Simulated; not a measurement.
# F8Ag2Na2, PBE: a self-consistent calculation at fixed positions

Program: an electronic-structure code (development build), plane waves with its own PAW datasets. The cell is strained, with displaced atoms. It was generated, and needn't be a real material.

## Input

Lengths are in Å, energies in eV and positions fractional. Keys for the starting density, mixing and convergence are left out.

```yaml
crystal:
  lattice:
    - [-0.062579, 5.558612, 0.041124]
    - [5.552535, -0.062579, 0.01415]
    - [2.731492, 2.708822, -5.212409]
  atoms:
    - { symbol: F, position: [0.797547, 0.296058, 0.738401] }
    - { symbol: F, position: [0.298851, 0.454259, 0.748836] }
    - { symbol: F, position: [0.46417, 0.955509, 0.744805] }
    - { symbol: F, position: [0.959847, 0.804662, 0.745454] }
    - { symbol: F, position: [0.706227, 0.548278, 0.244306] }
    - { symbol: F, position: [0.205653, 0.711058, 0.247361] }
    - { symbol: F, position: [0.042646, 0.195776, 0.25771] }
    - { symbol: F, position: [0.533648, 0.044888, 0.259639] }
    - { symbol: Ag, position: [0.502213, 0.01103, 0.00158] }
    - { symbol: Ag, position: [0.996538, 0.492391, 0.99747] }
    - { symbol: Na, position: [0.247396, 0.255235, 0.496446] }
    - { symbol: Na, position: [0.744066, 0.746779, 0.515854] }
kpoints:
  mp_grid: { grid: [4, 4, 4], shift: [0.5, 0.0, 0.0] }
magnetization:
  spin_polarized: false
scf:
  occupations: { method: fermi_dirac }
  lower_state_search: "off"
hamiltonian:
  pseudopotentials: { kind: paw }
  xc: pbe
basis:
  ecutwfc: 420
```

## Result

- Free energy: -24618.7462 eV per cell, -2051.5622 eV per atom (its zero depends on the PAW datasets)
- Energy extrapolated to zero smearing: -24618.7461 eV per cell
- Valence electrons: 112
- k-points at the start of the run: 32
- Spin: not polarised

Electrons near each atom are the smooth valence density's integral over a sphere (radii in Å: F 0.96, Ag 1.40, Na 1.40). The spheres may overlap, only waves up to 11 Å⁻¹ are summed, and the values aren't ionic charges.

| Atom | Electrons |
|---|---|
| F 1 | 6.72 |
| F 2 | 6.70 |
| F 3 | 6.69 |
| F 4 | 6.69 |
| F 5 | 6.69 |
| F 6 | 6.70 |
| F 7 | 6.68 |
| F 8 | 6.73 |
| Ag 9 | 18.93 |
| Ag 10 | 18.69 |
| Na 11 | 8.28 |
| Na 12 | 8.28 |

Long-wave Fourier components of the smooth valence density, as the integral over the cell of the density times exp(-iG·r), in electrons:

| h k l | d, Å | Re | Im |
|---|---|---|---|
| 0 0 1 | 5.240 | 15.2 | 0.70 |
| 1 0 0 | 4.940 | -0.31 | 0.39 |
| 0 1 0 | 4.917 | 0.56 | -1.68 |
| 0 1 1 | 4.895 | -0.90 | -1.67 |
| 1 0 1 | 4.879 | -1.36 | 0.64 |
| 1 -1 0 | 3.973 | -25.2 | -0.29 |
| 1 1 1 | 3.884 | -26.0 | 0.11 |
| 1 -1 -1 | 3.176 | -37.5 | -1.56 |
| 1 -1 1 | 3.155 | -39.5 | -0.65 |
| 1 1 0 | 3.142 | -38.5 | -0.46 |
| 1 1 2 | 3.099 | -39.5 | 0.04 |
| 1 0 -1 | 2.978 | 1.35 | -0.02 |
| 0 1 -1 | 2.964 | 0.08 | -0.17 |
| 0 1 2 | 2.949 | 1.05 | -1.30 |

This state isn't known to be the ground state.
